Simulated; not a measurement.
# Cs2Rh2Te4, a composed functional: a self-consistent calculation at fixed positions

Program: an electronic-structure code (development build), plane waves with its own PAW datasets. The cell is a known structure type with other elements put in, at an estimated volume. It was generated, and needn't be a real material.

## Input

Lengths are in Å, energies in eV and positions fractional. Keys for the starting density, mixing and convergence are left out.

```yaml
crystal:
  lattice:
    - [2.080576, 3.60366, 0.0]
    - [-2.080576, 3.60366, 0.0]
    - [0.0, 0.0, 16.194244]
  atoms:
    - { symbol: Cs, position: [0.33333, 0.33334, 0.25] }
    - { symbol: Cs, position: [0.66666, 0.66667, 0.75] }
    - { symbol: Rh, position: [0.0, 0.0, 0.0] }
    - { symbol: Rh, position: [0.0, 0.0, 0.5] }
    - { symbol: Te, position: [0.33333, 0.33334, 0.5996] }
    - { symbol: Te, position: [0.66666, 0.66667, 0.0996] }
    - { symbol: Te, position: [0.33333, 0.33334, 0.9004] }
    - { symbol: Te, position: [0.66667, 0.66667, 0.4004] }
kpoints:
  mp_grid: { grid: [3, 3, 1], shift: [0, 0, 0] }
magnetization:
  spin_polarized: false
scf:
  occupations: { method: fermi_dirac }
hamiltonian:
  pseudopotentials: { kind: paw }
  xc:
    exchange: hjs_pbesol
    correlation: pbesol
    exx: { coeff: 0.239, omega: 0.246 }
basis:
  ecutwfc: 420
```

## Result

The hybrid ran on the mesh above. Its free energy and density were then corrected to a 5×5×2 mesh, by adding the change that a PBEsol run showed between the two meshes.

- Free energy: -51645.8908 eV per cell, -6455.7363 eV per atom (its zero depends on the PAW datasets)
- Valence electrons: 116
- k-points at the start of the run: 3
- Spin: not polarised

Electrons near each atom are the smooth valence density's integral over a sphere (radii in Å: Cs 1.40, Rh 1.40, Te 1.40). The spheres may overlap, only waves up to 11 Å⁻¹ are summed, and the values aren't ionic charges.

| Atom | Electrons |
|---|---|
| Cs 1 | 6.75 |
| Cs 2 | 6.75 |
| Rh 3 | 15.91 |
| Rh 4 | 15.91 |
| Te 5 | 14.08 |
| Te 6 | 14.08 |
| Te 7 | 14.08 |
| Te 8 | 14.08 |

Long-wave Fourier components of the smooth valence density, as its integral over the cell times exp(-iG·r), in electrons:

| h k l | d, Å | Re | Im |
|---|---|---|---|
| 0 0 2 | 8.097 | 35.2 | 0.00 |
| 0 0 4 | 4.049 | -2.17 | 0.00 |
| 0 1 0 | 3.604 | -1.41 | 0.00 |
| 1 0 0 | 3.604 | -1.41 | 0.00 |
| 1 1 0 | 3.604 | -1.41 | 0.00 |
| 0 1 1 | 3.518 | 14.9 | 0.00 |
| 0 1 -1 | 3.518 | -14.9 | 0.00 |
| 1 0 1 | 3.518 | 14.9 | 0.00 |
| 1 0 -1 | 3.518 | -14.9 | 0.00 |
| 1 1 1 | 3.518 | -14.9 | 0.00 |
| 1 1 -1 | 3.518 | 14.9 | 0.00 |
| 0 1 2 | 3.292 | 20.2 | 0.00 |
| 0 1 -2 | 3.292 | 20.2 | 0.00 |
| 1 0 2 | 3.292 | 20.2 | 0.00 |

This state isn't known to be the ground state.
